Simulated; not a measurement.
# CsRbCl3, LDA: a self-consistent calculation at fixed positions

Program: an electronic-structure code (development build), plane waves with its own PAW datasets. The cell is a known structure type with other elements put in, at an estimated volume. It was generated, and needn't be a real material.

## Input

Lengths are in Å, energies in eV and positions fractional. Keys for the starting density, mixing and convergence are left out.

```yaml
crystal:
  lattice:
    - [5.695901, 0.0, 0.0]
    - [0.0, 5.695901, 0.0]
    - [0.0, 0.0, 5.695901]
  atoms:
    - { symbol: Cs, position: [0.0, 0.0, 0.0] }
    - { symbol: Rb, position: [0.5, 0.5, 0.5] }
    - { symbol: Cl, position: [0.0, 0.5, 0.5] }
    - { symbol: Cl, position: [0.5, 0.0, 0.5] }
    - { symbol: Cl, position: [0.5, 0.5, 0.0] }
kpoints:
  mp_grid: { grid: [3, 3, 3], shift: [0.5, 0.5, 0.5] }
magnetization:
  spin_polarized: false
scf:
  occupations: { method: fermi_dirac }
  lower_state_search: "off"
hamiltonian:
  pseudopotentials: { kind: paw }
  xc: lda
basis:
  ecutwfc: 420
```

## Result

- Free energy: -11813.8830 eV per cell, -2362.7766 eV per atom (its zero depends on the PAW datasets)
- Energy extrapolated to zero smearing: -11813.7500 eV per cell
- Valence electrons: 39
- k-points at the start of the run: 4
- Spin: not polarised

Electrons near each atom are the smooth valence density's integral over a sphere (radii in Å: Cs 1.40, Rb 1.40, Cl 1.28). The spheres may overlap, only waves up to 11 Å⁻¹ are summed, and the values aren't ionic charges.

| Atom | Electrons |
|---|---|
| Cs 1 | 6.65 |
| Rb 2 | 7.59 |
| Cl 3 | 6.09 |
| Cl 4 | 6.09 |
| Cl 5 | 6.09 |

Long-wave Fourier components of the smooth valence density, as its integral over the cell times exp(-iG·r), in electrons:

| h k l | d, Å | Re | Im |
|---|---|---|---|
| 0 0 1 | 5.696 | -6.56 | 0.00 |
| 0 1 0 | 5.696 | -6.56 | 0.00 |
| 1 0 0 | 5.696 | -6.56 | 0.00 |
| 0 1 1 | 4.028 | 5.48 | 0.00 |
| 0 1 -1 | 4.028 | 5.48 | 0.00 |
| 1 0 1 | 4.028 | 5.48 | 0.00 |
| 1 0 -1 | 4.028 | 5.48 | 0.00 |
| 1 1 0 | 4.028 | 5.48 | 0.00 |
| 1 -1 0 | 4.028 | 5.48 | 0.00 |
| 1 1 1 | 3.288 | 10.7 | 0.00 |
| 1 1 -1 | 3.288 | 10.7 | 0.00 |
| 1 -1 1 | 3.288 | 10.7 | 0.00 |
| 1 -1 -1 | 3.288 | 10.7 | 0.00 |
| 0 0 2 | 2.848 | 16.2 | 0.00 |

This state isn't known to be the ground state.
